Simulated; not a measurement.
# Si4La2, a composed functional: a self-consistent calculation at fixed positions

Program: an electronic-structure code (development build), plane waves with its own PAW datasets. The cell matches entry 1537880 of the Crystallography Open Database, at 0.998 times its volume per atom.

## Input

Lengths are in Å, energies in eV and positions fractional. Keys for the starting density, mixing and convergence are left out.

```yaml
crystal:
  lattice:
    - [0.0, 4.27844, 0.0]
    - [4.27844, 0.0, 0.0]
    - [2.13922, 2.13922, -6.870889]
  atoms:
    - { symbol: Si, position: [0.416, 0.416, 0.168] }
    - { symbol: Si, position: [0.166, 0.666, 0.668] }
    - { symbol: Si, position: [0.334, 0.834, 0.332] }
    - { symbol: Si, position: [0.584, 0.584, 0.832] }
    - { symbol: La, position: [0.0, 0.0, 0.0] }
    - { symbol: La, position: [0.75, 0.25, 0.5] }
kpoints:
  mp_grid: { grid: [3, 3, 2], shift: [0, 0, 0] }
magnetization:
  spin_polarized: false
scf:
  occupations: { method: cold, width: 0.0266 }
hamiltonian:
  pseudopotentials: { kind: paw }
  xc:
    exchange: pbe
    correlation: pbe
    exx: { coeff: 0.472, omega: 0.262 }
basis:
  ecutwfc: 420
```

## Result

The hybrid ran on the mesh above. Its free energy and density were then corrected to a 5×5×3 mesh, by adding the change that a PBE run showed between the two meshes.

- Free energy: -15068.3691 eV per cell, -2511.3949 eV per atom (its zero depends on the PAW datasets)
- Valence electrons: 38
- k-points at the start of the run: 8
- Spin: not polarised

Electrons near each atom are the smooth valence density's integral over a sphere (radii in Å: Si 1.40, La 1.40). The spheres may overlap, only waves up to 11 Å⁻¹ are summed, and the values aren't ionic charges.

| Atom | Electrons |
|---|---|
| Si 1 | 3.58 |
| Si 2 | 3.58 |
| Si 3 | 3.58 |
| Si 4 | 3.58 |
| La 5 | 8.21 |
| La 6 | 8.21 |

Long-wave Fourier components of the smooth valence density, as its integral over the cell times exp(-iG·r), in electrons:

| h k l | d, Å | Re | Im |
|---|---|---|---|
| 0 1 0 | 4.085 | 2.56 | -2.56 |
| 0 1 1 | 4.085 | 2.57 | 2.57 |
| 1 0 0 | 4.085 | 2.56 | 2.56 |
| 1 0 1 | 4.085 | 2.57 | -2.57 |
| 0 0 2 | 3.435 | 6.54 | 0.00 |
| 0 1 2 | 3.127 | 4.21 | -4.21 |
| 0 1 -1 | 3.127 | 4.21 | 4.21 |
| 1 0 2 | 3.127 | 4.21 | 4.21 |
| 1 0 -1 | 3.127 | 4.21 | -4.21 |
| 1 -1 0 | 3.025 | 0.00 | 0.02 |
| 1 1 0 | 2.769 | 8.31 | 0.00 |
| 1 1 2 | 2.769 | 8.29 | 0.00 |
| 1 -1 1 | 2.769 | 8.31 | 0.00 |
| 1 -1 -1 | 2.769 | 8.31 | 0.00 |

This state isn't known to be the ground state.
